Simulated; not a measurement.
# Sc5Pd4Ge6, PBE: a self-consistent calculation at fixed positions

Program: an electronic-structure code (development build), plane waves with its own PAW datasets. The cell is disordered. It was generated, and needn't be a real material.

## Input

Lengths are in Å, energies in eV and positions fractional. Keys for the starting density, mixing and convergence are left out.

```yaml
crystal:
  lattice:
    - [7.387784, -0.500514, -1.240886]
    - [-0.861531, 5.940188, -0.194852]
    - [-0.243777, -0.465644, 6.820634]
  atoms:
    - { symbol: Sc, position: [0.80123, 0.516081, 0.917004] }
    - { symbol: Sc, position: [0.55071, 0.785638, 0.684822] }
    - { symbol: Sc, position: [0.517158, 0.755444, 0.115579] }
    - { symbol: Sc, position: [0.308868, 0.054504, 0.443165] }
    - { symbol: Sc, position: [0.106643, 0.76964, 0.728477] }
    - { symbol: Pd, position: [0.722836, 0.194279, 0.559978] }
    - { symbol: Pd, position: [0.154291, 0.62284, 0.192431] }
    - { symbol: Pd, position: [0.912748, 0.981167, 0.342837] }
    - { symbol: Pd, position: [0.4, 0.362951, 0.809717] }
    - { symbol: Ge, position: [0.53262, 0.448439, 0.381095] }
    - { symbol: Ge, position: [0.649802, 0.216344, 0.147673] }
    - { symbol: Ge, position: [0.04815, 0.284959, 0.788918] }
    - { symbol: Ge, position: [0.904678, 0.485615, 0.384224] }
    - { symbol: Ge, position: [0.246021, 0.148248, 0.056555] }
    - { symbol: Ge, position: [0.911473, 0.986203, 0.969439] }
kpoints:
  mp_grid: { grid: [3, 3, 3], shift: [0.0, 0.0, 0.5] }
magnetization:
  spin_polarized: false
scf:
  occupations: { method: fermi_dirac }
  lower_state_search: "off"
hamiltonian:
  pseudopotentials: { kind: paw }
  xc: pbe
basis:
  ecutwfc: 420
```

## Result

- Free energy: -64343.1212 eV per cell, -4289.5414 eV per atom (its zero depends on the PAW datasets)
- Energy extrapolated to zero smearing: -64342.9404 eV per cell
- Valence electrons: 211
- k-points at the start of the run: 14
- Spin: not polarised

Electrons near each atom are the smooth valence density's integral over a sphere (radii in Å: Sc 1.40, Pd 1.40, Ge 1.40). The spheres may overlap, only waves up to 11 Å⁻¹ are summed, and the values aren't ionic charges.

| Atom | Electrons |
|---|---|
| Sc 1 | 9.65 |
| Sc 2 | 9.53 |
| Sc 3 | 9.53 |
| Sc 4 | 9.57 |
| Sc 5 | 9.48 |
| Pd 6 | 17.47 |
| Pd 7 | 17.20 |
| Pd 8 | 17.23 |
| Pd 9 | 17.35 |
| Ge 10 | 13.11 |
| Ge 11 | 13.13 |
| Ge 12 | 13.13 |
| Ge 13 | 13.00 |
| Ge 14 | 13.07 |
| Ge 15 | 13.14 |

Long-wave Fourier components of the smooth valence density, as its integral over the cell times exp(-iG·r), in electrons:

| h k l | d, Å | Re | Im |
|---|---|---|---|
| 1 0 0 | 7.174 | 9.61 | 10.2 |
| 0 0 1 | 6.644 | 5.29 | -11.4 |
| 0 1 0 | 5.824 | -2.03 | -27.2 |
| 1 0 -1 | 5.516 | -1.07 | -14.1 |
| 1 -1 0 | 5.122 | 3.98 | -5.07 |
| 0 1 -1 | 4.718 | -10.3 | 6.20 |
| 1 0 1 | 4.414 | 10.9 | -21.2 |
| 1 -1 -1 | 4.126 | 27.9 | -7.54 |
| 0 1 1 | 4.105 | 10.7 | -0.42 |
| 1 1 0 | 4.093 | 23.5 | 14.5 |
| 1 -1 1 | 3.991 | 8.13 | 18.5 |
| 1 1 -1 | 3.895 | -22.0 | 12.8 |
| 2 0 0 | 3.587 | 9.59 | 2.37 |
| 2 0 -1 | 3.494 | -1.45 | -10.6 |

This state isn't known to be the ground state.
